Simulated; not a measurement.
# GaFe3O, r2SCAN0: a self-consistent calculation at fixed positions

Program: an electronic-structure code (development build), plane waves with its own PAW datasets. The cell is a known structure type with other elements put in, then strained and with its atoms displaced. It was generated, and needn't be a real material.

## Input

Lengths are in Å, energies in eV and positions fractional. Keys for the starting density, mixing and convergence are left out.

```yaml
crystal:
  lattice:
    - [3.728554, 0.012266, -0.018196]
    - [0.012266, 3.886216, -0.018754]
    - [-0.018196, -0.018754, 3.682272]
  atoms:
    - { symbol: Ga, position: [0.955668, 0.018817, 0.985346] }
    - { symbol: Fe, position: [0.010327, 0.511853, 0.525179], spin: 4.0 }
    - { symbol: Fe, position: [0.545053, 0.024699, 0.495897], spin: 4.0 }
    - { symbol: Fe, position: [0.541822, 0.520562, 0.02003], spin: 4.0 }
    - { symbol: O, position: [0.566463, 0.506633, 0.477402] }
kpoints:
  mp_grid: { grid: [5, 5, 5], shift: [0, 0, 0] }
magnetization:
  spin_polarized: true
scf:
  occupations: { method: fermi_dirac }
hamiltonian:
  pseudopotentials: { kind: paw }
  xc: r2scan0
basis:
  ecutwfc: 500
```

## Result

- Free energy: -17804.3575 eV per cell, -3560.8715 eV per atom (its zero depends on the PAW datasets)
- Energy extrapolated to zero smearing: -17804.3512 eV per cell
- Valence electrons: 67
- k-points at the start of the run: 63
- Spin: collinear
- Total spin moment of the cell: about 8.8 μB

Electrons near each atom are the smooth valence density's integral over a sphere (radii in Å: Ga 1.40, Fe 1.40, O 0.95). The spheres may overlap, only waves up to 11 Å⁻¹ are summed, and the values aren't ionic charges. The spin moments are the program's own, from other spheres that don't overlap.

| Atom | Electrons | Spin moment, μB |
|---|---|---|
| Ga 1 | 12.56 | -0.11 |
| Fe 2 | 16.75 | 2.65 |
| Fe 3 | 16.21 | 2.82 |
| Fe 4 | 16.76 | 2.61 |
| O 5 | 6.21 | 0.21 |

Long-wave Fourier components of the smooth valence density, as its integral over the cell times exp(-iG·r), in electrons:

| h k l | d, Å | Re | Im |
|---|---|---|---|
| 0 1 0 | 3.886 | -7.55 | -0.39 |
| 1 0 0 | 3.728 | -6.42 | 10.8 |
| 0 0 1 | 3.682 | -7.24 | 0.34 |
| 1 1 0 | 2.699 | 1.64 | 1.52 |
| 0 1 -1 | 2.686 | 1.73 | 0.34 |
| 1 -1 0 | 2.682 | 0.93 | 1.65 |
| 0 1 1 | 2.660 | 1.97 | 1.82 |
| 1 0 -1 | 2.633 | 0.76 | -3.38 |
| 1 0 1 | 2.607 | 1.82 | 5.58 |
| 1 1 -1 | 2.191 | 30.7 | -3.87 |
| 1 -1 -1 | 2.168 | 31.0 | 3.97 |
| 1 -1 1 | 2.167 | 29.9 | -0.37 |
| 1 1 1 | 2.163 | 28.7 | -7.90 |
| 0 2 0 | 1.943 | 33.4 | -7.67 |

This state isn't known to be the ground state. A hybrid can settle in a wrong state on a partly filled d or f shell, so these values are doubtful.
